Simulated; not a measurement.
# DyFe2Si2, r2SCAN: a self-consistent calculation at fixed positions

Program: an electronic-structure code (development build), plane waves with its own PAW datasets. The cell is a known structure type with other elements put in, at an estimated volume. It was generated, and needn't be a real material.

## Input

Lengths are in Å, energies in eV and positions fractional. Keys for the starting density, mixing and convergence are left out.

```yaml
crystal:
  lattice:
    - [0.0, 3.87358475, 0.0]
    - [3.87358475, 0.0, 0.0]
    - [1.93679187, 1.93679187, -5.16970753]
  atoms:
    - { symbol: Dy, position: [0.0, 0.0, 0.0] }
    - { symbol: Fe, position: [0.75, 0.25, 0.5] }
    - { symbol: Fe, position: [0.25, 0.75, 0.5] }
    - { symbol: Si, position: [0.375, 0.375, 0.25] }
    - { symbol: Si, position: [0.625, 0.625, 0.75] }
kpoints:
  mp_grid: { grid: [5, 5, 4], shift: [0.0, 0.0, 0.5] }
magnetization:
  spin_polarized: false
scf:
  occupations: { method: cold, width: 0.0117 }
hamiltonian:
  pseudopotentials: { kind: paw }
  xc: r2scan
basis:
  ecutwfc: 500
```

## Result

- Free energy: -20864.9552 eV per cell, -4172.9910 eV per atom (its zero depends on the PAW datasets)
- Energy extrapolated to zero smearing: -20864.9552 eV per cell
- Valence electrons: 60
- k-points at the start of the run: 50 (the crystal's symmetry wasn't imposed)
- Spin: not polarised

Electrons near each atom are the smooth valence density's integral over a sphere (radii in Å: Dy 1.40, Fe 1.40, Si 1.40). The spheres may overlap, only waves up to 11 Å⁻¹ are summed, and the values aren't ionic charges.

| Atom | Electrons |
|---|---|
| Dy 1 | 17.86 |
| Fe 2 | 16.07 |
| Fe 3 | 16.07 |
| Si 4 | 3.80 |
| Si 5 | 3.80 |

Long-wave Fourier components of the smooth valence density, as its integral over the cell times exp(-iG·r), in electrons:

| h k l | d, Å | Re | Im |
|---|---|---|---|
| 0 0 1 | 5.170 | -11.8 | 0.00 |
| 0 1 0 | 3.627 | 11.8 | 0.00 |
| 1 0 0 | 3.627 | 11.8 | 0.00 |
| 0 1 1 | 3.627 | 11.8 | 0.00 |
| 1 0 1 | 3.627 | 11.8 | 0.00 |
| 1 -1 0 | 2.739 | -8.33 | 0.00 |
| 1 1 1 | 2.739 | -8.33 | 0.00 |
| 0 0 2 | 2.585 | 30.6 | 0.00 |
| 0 1 -1 | 2.575 | 12.1 | 0.00 |
| 1 0 -1 | 2.575 | 12.1 | 0.00 |
| 0 1 2 | 2.575 | 12.1 | 0.00 |
| 1 0 2 | 2.575 | 12.1 | 0.00 |
| 1 1 0 | 2.420 | 30.3 | 0.00 |
| 1 -1 1 | 2.420 | 30.3 | 0.00 |

This state isn't known to be the ground state.
